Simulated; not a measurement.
# Au2Y, r2SCAN: a self-consistent calculation at fixed positions

Program: an electronic-structure code (development build), plane waves with its own PAW datasets. The cell is a crystal's, with a point defect. It was generated, and needn't be a real material.

## Input

Lengths are in Å, energies in eV and positions fractional. Keys for the starting density, mixing and convergence are left out.

```yaml
crystal:
  lattice:
    - [0.027886, 3.642907, -0.010432]
    - [3.605728, 0.027886, 0.026032]
    - [1.785161, 1.848078, -4.430173]
  atoms:
    - { symbol: Au, position: [0.372447, 0.322504, 0.359088] }
    - { symbol: Au, position: [0.706589, 0.761965, 0.649434] }
    - { symbol: "Y", position: [0.044565, 0.942287, 0.032855] }
kpoints:
  mp_grid: { grid: [5, 5, 4], shift: [0.0, 0.0, 0.5] }
magnetization:
  spin_polarized: false
scf:
  occupations: { method: fermi_dirac }
  lower_state_search: "off"
hamiltonian:
  pseudopotentials: { kind: paw }
  xc: r2scan
basis:
  ecutwfc: 500
```

## Result

- Free energy: -30188.8054 eV per cell, -10062.9351 eV per atom (its zero depends on the PAW datasets)
- Energy extrapolated to zero smearing: -30188.7870 eV per cell
- Valence electrons: 49
- k-points at the start of the run: 50
- Spin: not polarised

Electrons near each atom are the smooth valence density's integral over a sphere (radii in Å: Au 1.40, Y 1.40). The spheres may overlap, only waves up to 11 Å⁻¹ are summed, and the values aren't ionic charges.

| Atom | Electrons |
|---|---|
| Au 1 | 18.07 |
| Au 2 | 18.06 |
| Y 3 | 9.02 |

Long-wave Fourier components of the smooth valence density, as its integral over the cell times exp(-iG·r), in electrons:

| h k l | d, Å | Re | Im |
|---|---|---|---|
| 0 0 1 | 4.438 | -11.1 | -1.05 |
| 1 0 1 | 3.377 | -4.26 | -0.10 |
| 1 0 0 | 3.363 | -6.78 | 1.53 |
| 0 1 0 | 3.357 | 0.82 | 3.40 |
| 0 1 1 | 3.323 | -10.4 | 5.81 |
| 1 1 1 | 2.582 | 21.3 | -10.7 |
| 1 -1 0 | 2.543 | 22.1 | -2.20 |
| 0 1 -1 | 2.303 | 18.2 | -1.75 |
| 1 0 2 | 2.303 | 18.9 | -7.30 |
| 1 0 -1 | 2.290 | 20.3 | -4.04 |
| 0 1 2 | 2.271 | 19.7 | -5.52 |
| 1 1 0 | 2.238 | -7.49 | 6.53 |
| 1 1 2 | 2.226 | -2.86 | 2.81 |
| 1 -1 1 | 2.220 | -11.5 | -2.52 |

This state isn't known to be the ground state.
